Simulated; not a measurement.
# AsLiS4Zn, PBE0: a self-consistent calculation at fixed positions

Program: an electronic-structure code (development build), plane waves with its own PAW datasets. The cell is a known structure type with other elements put in, at an estimated volume, with no exact symmetry. It was generated, and needn't be a real material.

## Input

Lengths are in Å, energies in eV and positions fractional. Keys for the starting density, mixing and convergence are left out.

```yaml
crystal:
  lattice:
    - [0.00012713, 5.74736244, -0.00256453]
    - [5.74997067, 0.00012713, -0.0013945]
    - [2.87613202, 2.87573672, -4.46591246]
  atoms:
    - { symbol: As, position: [0.751321, 0.253492, 0.498728] }
    - { symbol: Li, position: [0.505288, 0.503684, 0.988121] }
    - { symbol: S, position: [0.417115, 0.917817, 0.732648] }
    - { symbol: S, position: [0.07513, 0.137967, 0.274196] }
    - { symbol: S, position: [0.850234, 0.342814, 0.732743] }
    - { symbol: S, position: [0.666805, 0.577975, 0.274005] }
    - { symbol: Zn, position: [0.995307, 0.999849, 0.004503] }
kpoints:
  mp_grid: { grid: [2, 2, 2], shift: [0, 0, 0] }
magnetization:
  spin_polarized: false
scf:
  occupations: { method: fermi_dirac }
hamiltonian:
  pseudopotentials: { kind: paw }
  xc: pbe0
basis:
  ecutwfc: 420
```

## Result

The hybrid ran on the mesh above. Its free energy and density were then corrected to a 4×4×4 mesh, by adding the change that a PBE run showed between the two meshes.

- Free energy: -11995.0540 eV per cell, -1713.5791 eV per atom (its zero depends on the PAW datasets)
- Valence electrons: 54
- k-points at the start of the run: 8
- Spin: not polarised

Electrons near each atom are the smooth valence density's integral over a sphere (radii in Å: As 1.40, Li 1.40, S 1.32, Zn 1.40). The spheres may overlap, only waves up to 11 Å⁻¹ are summed, and the values aren't ionic charges.

| Atom | Electrons |
|---|---|
| As 1 | 15.51 |
| Li 2 | 2.90 |
| S 3 | 5.57 |
| S 4 | 5.59 |
| S 5 | 5.64 |
| S 6 | 5.75 |
| Zn 7 | 11.39 |

Long-wave Fourier components of the smooth valence density, as its integral over the cell times exp(-iG·r), in electrons:

| h k l | d, Å | Re | Im |
|---|---|---|---|
| 0 1 1 | 4.835 | 8.20 | 14.7 |
| 1 0 1 | 4.835 | 8.11 | -15.8 |
| 0 1 0 | 4.833 | 7.92 | -15.1 |
| 1 0 0 | 4.831 | 8.41 | 15.9 |
| 0 0 1 | 4.464 | -2.17 | -0.16 |
| 1 1 1 | 4.065 | -0.55 | 0.61 |
| 1 -1 0 | 4.065 | -0.74 | -0.31 |
| 1 1 2 | 3.007 | 20.5 | 9.80 |
| 1 -1 1 | 3.006 | 19.5 | -9.54 |
| 1 -1 -1 | 3.005 | 20.5 | 10.4 |
| 1 1 0 | 3.004 | 20.4 | -10.2 |
| 0 2 1 | 2.875 | 10.8 | -0.99 |
| 2 0 1 | 2.874 | 11.2 | 0.60 |
| 1 0 2 | 2.644 | 5.66 | 7.39 |

This state isn't known to be the ground state.
